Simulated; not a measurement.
# SnF6, a composed functional: a self-consistent calculation at fixed positions

Program: an electronic-structure code (development build), plane waves with its own PAW datasets. The system is an isolated atom, molecule or cluster in a periodic box.

## Input

Lengths are in Å, energies in eV and positions fractional. Keys for the starting density, mixing and convergence are left out.

```yaml
crystal:
  lattice:
    - [11.681076, 0.0, 0.0]
    - [0.0, 11.491839, 0.0]
    - [0.0, 0.0, 11.925727]
  atoms:
    - { symbol: Sn, position: [0.49647872, 0.505164152, 0.497322593] }
    - { symbol: F, position: [0.485497575, 0.446112251, 0.647466547] }
    - { symbol: F, position: [0.640082991, 0.573753094, 0.534594659] }
    - { symbol: F, position: [0.507654463, 0.558237066, 0.352533453] }
    - { symbol: F, position: [0.359917009, 0.425807022, 0.466441447] }
    - { symbol: F, position: [0.416551248, 0.634156211, 0.539688937] }
    - { symbol: F, position: [0.581083331, 0.365843789, 0.456369197] }
kpoints:
  mp_grid: { grid: [1, 1, 1], shift: [0.0, 0.0, 0.0] }
magnetization:
  spin_polarized: false
scf:
  occupations: { method: fermi_dirac }
  lower_state_search: "off"
hamiltonian:
  pseudopotentials: { kind: paw }
  xc:
    exchange: { pbe: { weight: 1.0, kappa: 1.225, mu: 0.2678 } }
    correlation: pbe
basis:
  ecutwfc: 420
```

## Result

- Free energy: -10953.2110 eV per cell, -1564.7444 eV per atom (its zero depends on the PAW datasets)
- Energy extrapolated to zero smearing: -10952.9786 eV per cell
- Valence electrons: 56
- k-points at the start of the run: 1
- Spin: not polarised

Electrons near each atom are the smooth valence density's integral over a sphere (radii in Å: Sn 1.40, F 0.96). The spheres may overlap, only waves up to 11 Å⁻¹ are summed, and the values aren't ionic charges.

| Atom | Electrons |
|---|---|
| Sn 1 | 13.81 |
| F 2 | 6.60 |
| F 3 | 6.61 |
| F 4 | 6.67 |
| F 5 | 6.63 |
| F 6 | 6.68 |
| F 7 | 6.58 |

Long-wave Fourier components of the smooth valence density, as its integral over the cell times exp(-iG·r), in electrons:

| h k l | d, Å | Re | Im |
|---|---|---|---|
| 0 0 1 | 11.926 | -48.3 | -0.34 |
| 1 0 0 | 11.681 | -47.7 | -0.68 |
| 0 1 0 | 11.492 | -47.5 | 0.59 |
| 1 0 1 | 8.345 | 40.7 | 0.93 |
| 1 0 -1 | 8.345 | 40.2 | 0.21 |
| 0 1 1 | 8.275 | 40.5 | -0.30 |
| 0 1 -1 | 8.275 | 40.8 | -0.75 |
| 1 1 0 | 8.192 | 40.7 | 0.06 |
| 1 -1 0 | 8.192 | 40.7 | 1.15 |
| 1 1 1 | 6.752 | -34.8 | -0.39 |
| 1 1 -1 | 6.752 | -33.8 | 0.35 |
| 1 -1 1 | 6.752 | -33.4 | -1.10 |
| 1 -1 -1 | 6.752 | -34.9 | -0.85 |
| 0 0 2 | 5.963 | 31.1 | 0.59 |

This state isn't known to be the ground state.
